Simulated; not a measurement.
# Gd8, PBE: a self-consistent calculation at fixed positions

Program: an electronic-structure code (development build), plane waves with its own PAW datasets. The cell is strained, with displaced atoms. It was generated, and needn't be a real material.

## Input

Lengths are in Å, energies in eV and positions fractional. Keys for the starting density, mixing and convergence are left out.

```yaml
crystal:
  lattice:
    - [5.548605, 3.297938, -0.111864]
    - [-3.586263, 6.400488, 0.143541]
    - [-0.146023, 0.047493, 5.666076]
  atoms:
    - { symbol: Gd, position: [0.238812, 0.264595, 0.302186] }
    - { symbol: Gd, position: [0.246425, 0.79992, 0.264492] }
    - { symbol: Gd, position: [0.701402, 0.982093, 0.284302] }
    - { symbol: Gd, position: [0.670846, 0.53541, 0.240113] }
    - { symbol: Gd, position: [0.328906, 0.031846, 0.808878] }
    - { symbol: Gd, position: [0.38099, 0.527058, 0.696394] }
    - { symbol: Gd, position: [0.836967, 0.241057, 0.728202] }
    - { symbol: Gd, position: [0.834676, 0.754407, 0.778836] }
kpoints:
  mp_grid: { grid: [3, 3, 3], shift: [0.0, 0.5, 0.0] }
magnetization:
  spin_polarized: false
scf:
  occupations: { method: fermi_dirac }
  lower_state_search: "off"
hamiltonian:
  pseudopotentials: { kind: paw }
  xc: pbe
basis:
  ecutwfc: 420
```

## Result

- Free energy: -74601.1689 eV per cell, -9325.1461 eV per atom (its zero depends on the PAW datasets)
- Energy extrapolated to zero smearing: -74598.0095 eV per cell
- Valence electrons: 144
- k-points at the start of the run: 14
- Spin: not polarised

Electrons near each atom are the smooth valence density's integral over a sphere (radii in Å: Gd 1.40). The spheres may overlap, only waves up to 11 Å⁻¹ are summed, and the values aren't ionic charges.

| Atom | Electrons |
|---|---|
| Gd 1 | 15.89 |
| Gd 2 | 15.93 |
| Gd 3 | 15.91 |
| Gd 4 | 15.92 |
| Gd 5 | 15.91 |
| Gd 6 | 15.93 |
| Gd 7 | 15.84 |
| Gd 8 | 15.88 |

Long-wave Fourier components of the smooth valence density, as its integral over the cell times exp(-iG·r), in electrons:

| h k l | d, Å | Re | Im |
|---|---|---|---|
| 0 1 0 | 7.330 | 5.09 | 4.24 |
| 1 0 0 | 6.449 | -13.7 | -0.15 |
| 0 0 1 | 5.660 | -7.44 | -1.05 |
| 1 1 0 | 4.907 | 0.77 | -6.82 |
| 1 -1 0 | 4.779 | 12.5 | -0.25 |
| 0 1 1 | 4.570 | 10.7 | 3.63 |
| 0 1 -1 | 4.395 | 0.54 | 7.69 |
| 1 0 -1 | 4.333 | 6.30 | -4.74 |
| 1 0 1 | 4.180 | -3.48 | 10.2 |
| 1 -1 -1 | 3.751 | -3.44 | -11.6 |
| 1 1 -1 | 3.709 | -3.15 | -11.0 |
| 1 1 1 | 3.707 | -7.80 | -2.32 |
| 0 2 0 | 3.665 | -0.48 | -2.66 |
| 1 -1 1 | 3.559 | -1.21 | -14.0 |

This state isn't known to be the ground state.
